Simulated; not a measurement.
# Y6FeSi2, a composed functional: a self-consistent calculation at fixed positions

Program: an electronic-structure code (development build), plane waves with its own PAW datasets. The cell is a known structure type with other elements put in, then strained and with its atoms displaced. It was generated, and needn't be a real material.

## Input

Lengths are in Å, energies in eV and positions fractional. Keys for the starting density, mixing and convergence are left out.

```yaml
crystal:
  lattice:
    - [7.593641, 0.026486, -0.020728]
    - [-3.773883, 6.563662, -0.004776]
    - [-0.010653, -0.008985, 3.92916]
  atoms:
    - { symbol: "Y", position: [0.270884, 0.02581, 0.97241] }
    - { symbol: "Y", position: [0.768437, 0.755953, 0.949293] }
    - { symbol: "Y", position: [0.990196, 0.215644, 0.987441] }
    - { symbol: "Y", position: [0.613059, 0.024805, 0.516278] }
    - { symbol: "Y", position: [0.452284, 0.439818, 0.458186] }
    - { symbol: "Y", position: [0.999904, 0.59259, 0.433356] }
    - { symbol: Fe, position: [0.02266, 0.006459, 0.502438] }
    - { symbol: Si, position: [0.338885, 0.701062, 0.949663] }
    - { symbol: Si, position: [0.625916, 0.314368, 0.029364] }
kpoints:
  mp_grid: { grid: [2, 2, 3], shift: [0, 0, 0] }
magnetization:
  spin_polarized: false
scf:
  occupations: { method: fermi_dirac, width: 0.0353 }
hamiltonian:
  pseudopotentials: { kind: paw }
  xc:
    exchange: pbe
    correlation: pbe
    exx: { coeff: 0.254, omega: 0.309 }
basis:
  ecutwfc: 420
```

## Result

The hybrid ran on the mesh above. Its free energy and density were then corrected to a 3×3×5 mesh, by adding the change that a PBE run showed between the two meshes.

- Free energy: -28857.7564 eV per cell, -3206.4174 eV per atom (its zero depends on the PAW datasets)
- Valence electrons: 90
- k-points at the start of the run: 8
- Spin: not polarised

Electrons near each atom are the smooth valence density's integral over a sphere (radii in Å: Y 1.40, Fe 1.40, Si 1.40). The spheres may overlap, only waves up to 11 Å⁻¹ are summed, and the values aren't ionic charges.

| Atom | Electrons |
|---|---|
| Y 1 | 9.26 |
| Y 2 | 9.14 |
| Y 3 | 9.14 |
| Y 4 | 9.00 |
| Y 5 | 8.99 |
| Y 6 | 8.89 |
| Fe 7 | 16.00 |
| Si 8 | 3.34 |
| Si 9 | 3.66 |

Long-wave Fourier components of the smooth valence density, as its integral over the cell times exp(-iG·r), in electrons:

| h k l | d, Å | Re | Im |
|---|---|---|---|
| 1 0 0 | 6.596 | 13.3 | 1.28 |
| 0 1 0 | 6.577 | 17.0 | -1.56 |
| 1 -1 0 | 6.556 | 16.1 | -3.83 |
| 0 0 1 | 3.929 | -8.85 | 0.47 |
| 1 1 0 | 3.808 | 5.08 | -0.99 |
| 2 -1 0 | 3.797 | 1.63 | 0.40 |
| 1 -2 0 | 3.786 | 2.06 | 0.85 |
| 1 0 -1 | 3.386 | -2.72 | 0.20 |
| 0 1 -1 | 3.380 | -0.85 | -6.02 |
| 1 -1 -1 | 3.374 | -1.53 | -1.16 |
| 1 -1 1 | 3.367 | -4.94 | 2.71 |
| 0 1 1 | 3.366 | -3.12 | 4.88 |
| 1 0 1 | 3.365 | -4.74 | -1.08 |
| 2 0 0 | 3.298 | 17.0 | -2.42 |

This state isn't known to be the ground state.
